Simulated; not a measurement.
# RhCe2In8, PBE: a self-consistent calculation at fixed positions

Program: an electronic-structure code (development build), plane waves with its own PAW datasets. The cell is strained, with displaced atoms. It was generated, and needn't be a real material.

## Input

Lengths are in Å, energies in eV and positions fractional. Keys for the starting density, mixing and convergence are left out.

```yaml
crystal:
  lattice:
    - [4.531189, -0.041242, -0.104431]
    - [-0.041242, 4.759281, 0.004691]
    - [-0.274044, 0.01231, 12.804279]
  atoms:
    - { symbol: Rh, position: [0.990277, 0.018536, 0.009624], spin: 1.0 }
    - { symbol: Ce, position: [0.996886, 0.942164, 0.320191], spin: -1.0 }
    - { symbol: Ce, position: [0.998664, 0.003471, 0.71393], spin: 1.0 }
    - { symbol: In, position: [0.441399, 0.012747, 0.487032] }
    - { symbol: In, position: [0.025041, 0.446244, 0.505043] }
    - { symbol: In, position: [0.460851, 0.044329, 0.115534] }
    - { symbol: In, position: [0.049457, 0.427533, 0.114613] }
    - { symbol: In, position: [0.401938, 0.991082, 0.895681] }
    - { symbol: In, position: [0.097833, 0.485229, 0.884149] }
    - { symbol: In, position: [0.492164, 0.492922, 0.314573] }
    - { symbol: In, position: [0.537565, 0.503245, 0.699278] }
kpoints:
  mp_grid: { grid: [4, 4, 2], shift: [0.5, 0.5, 0.5] }
magnetization:
  spin_polarized: true
scf:
  occupations: { method: gaussian, width: 0.1805 }
hamiltonian:
  pseudopotentials: { kind: paw }
  xc: pbe
basis:
  ecutwfc: 420
```

## Result

- Free energy: -64337.7400 eV per cell, -5848.8855 eV per atom (its zero depends on the PAW datasets)
- Energy extrapolated to zero smearing: -64337.6225 eV per cell
- Valence electrons: 145
- k-points at the start of the run: 16
- Spin: collinear
- Total spin moment of the cell: about 0.0 μB

Electrons near each atom are the smooth valence density's integral over a sphere (radii in Å: Rh 1.40, Ce 1.40, In 1.40). The spheres may overlap, only waves up to 11 Å⁻¹ are summed, and the values aren't ionic charges. The spin moments are the program's own, from other spheres that don't overlap.

| Atom | Electrons | Spin moment, μB |
|---|---|---|
| Rh 1 | 16.56 | 0.00 |
| Ce 2 | 9.39 | -0.76 |
| Ce 3 | 9.38 | 0.80 |
| In 4 | 11.51 | -0.01 |
| In 5 | 11.46 | 0.00 |
| In 6 | 11.67 | 0.00 |
| In 7 | 11.67 | 0.00 |
| In 8 | 11.77 | 0.00 |
| In 9 | 11.59 | 0.00 |
| In 10 | 11.49 | -0.02 |
| In 11 | 11.46 | 0.02 |

Long-wave Fourier components of the smooth valence density, as its integral over the cell times exp(-iG·r), in electrons:

| h k l | d, Å | Re | Im |
|---|---|---|---|
| 0 0 1 | 12.795 | 13.3 | -1.05 |
| 0 0 2 | 6.397 | 13.2 | 3.67 |
| 0 1 0 | 4.759 | 10.2 | -11.0 |
| 1 0 0 | 4.527 | 9.72 | -19.2 |
| 0 1 1 | 4.462 | 13.9 | -6.33 |
| 0 1 -1 | 4.458 | 18.8 | -1.84 |
| 1 0 -1 | 4.329 | 13.7 | -8.64 |
| 0 0 3 | 4.265 | 2.59 | -9.12 |
| 1 0 1 | 4.210 | 15.3 | -6.01 |
| 0 1 2 | 3.821 | 10.5 | -6.81 |
| 0 1 -2 | 3.816 | 26.0 | -7.52 |
| 1 0 -2 | 3.776 | 8.45 | -5.61 |
| 1 0 2 | 3.620 | 22.8 | -9.90 |
| 1 -1 0 | 3.309 | -2.96 | 1.54 |

This state isn't known to be the ground state. An open f shell has many self-consistent states, and a run often ends in a higher one.
